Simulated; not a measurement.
# Se4Os6Bi4, PBE: a self-consistent calculation at fixed positions

Program: an electronic-structure code (development build), plane waves with its own PAW datasets. The cell is a known structure type with other elements put in, then strained and with its atoms displaced. It was generated, and needn't be a real material.

## Input

Lengths are in Å, energies in eV and positions fractional. Keys for the starting density, mixing and convergence are left out.

```yaml
crystal:
  lattice:
    - [5.850851, 4.280333, -0.011484]
    - [5.82008, -4.238152, -0.027976]
    - [-0.060201, -4.271364, -6.056686]
  atoms:
    - { symbol: Se, position: [0.479942, 0.76088, 0.182533] }
    - { symbol: Se, position: [0.064751, 0.700557, 0.811054] }
    - { symbol: Se, position: [0.503609, 0.250585, 0.815682] }
    - { symbol: Se, position: [0.924028, 0.324168, 0.187607] }
    - { symbol: Os, position: [0.006438, 0.995301, 0.501139] }
    - { symbol: Os, position: [0.500889, 0.498913, 0.493744] }
    - { symbol: Bi, position: [0.517346, 0.219515, 0.297389] }
    - { symbol: Bi, position: [0.482986, 0.786873, 0.697671] }
    - { symbol: Os, position: [0.229272, 0.017341, 0.207245] }
    - { symbol: Os, position: [0.77426, 0.972232, 0.795984] }
    - { symbol: Bi, position: [0.989914, 0.254191, 0.738875] }
    - { symbol: Bi, position: [0.005178, 0.75128, 0.2498] }
    - { symbol: Os, position: [0.774321, 0.717387, 0.498029] }
    - { symbol: Os, position: [0.233619, 0.278725, 0.503919] }
kpoints:
  mp_grid: { grid: [3, 3, 3], shift: [0.5, 0.5, 0.0] }
magnetization:
  spin_polarized: false
scf:
  occupations: { method: fermi_dirac }
  lower_state_search: "off"
hamiltonian:
  pseudopotentials: { kind: paw }
  xc: pbe
basis:
  ecutwfc: 420
```

## Result

- Free energy: -139763.4101 eV per cell, -9983.1007 eV per atom (its zero depends on the PAW datasets)
- Energy extrapolated to zero smearing: -139763.2124 eV per cell
- Valence electrons: 220
- k-points at the start of the run: 14
- Spin: not polarised

Electrons near each atom are the smooth valence density's integral over a sphere (radii in Å: Se 1.40, Os 1.40, Bi 1.40). The spheres may overlap, only waves up to 11 Å⁻¹ are summed, and the values aren't ionic charges.

| Atom | Electrons |
|---|---|
| Se 1 | 15.56 |
| Se 2 | 15.46 |
| Se 3 | 15.39 |
| Se 4 | 15.26 |
| Os 5 | 14.93 |
| Os 6 | 14.94 |
| Bi 7 | 12.82 |
| Bi 8 | 12.85 |
| Os 9 | 14.93 |
| Os 10 | 14.93 |
| Bi 11 | 12.90 |
| Bi 12 | 12.90 |
| Os 13 | 14.88 |
| Os 14 | 14.91 |

Long-wave Fourier components of the smooth valence density, as its integral over the cell times exp(-iG·r), in electrons:

| h k l | d, Å | Re | Im |
|---|---|---|---|
| 0 0 1 | 6.048 | -33.6 | -0.39 |
| 1 0 -1 | 6.011 | 17.4 | -0.69 |
| 1 0 0 | 5.982 | 4.86 | -0.76 |
| 0 1 1 | 5.967 | 7.59 | 2.30 |
| 0 1 0 | 5.963 | 17.0 | 1.85 |
| 1 1 0 | 5.835 | 1.16 | 0.22 |
| 1 -1 -1 | 4.259 | -28.0 | -3.27 |
| 1 1 -1 | 4.208 | 30.8 | 1.66 |
| 1 1 1 | 4.191 | -27.7 | 0.01 |
| 1 0 -2 | 3.490 | 4.42 | 1.24 |
| 1 -1 -2 | 3.489 | 25.8 | -3.16 |
| 0 1 2 | 3.477 | -9.38 | -0.76 |
| 1 -1 0 | 3.476 | 19.7 | -4.18 |
| 0 1 -1 | 3.475 | 5.37 | -0.40 |

This state isn't known to be the ground state.
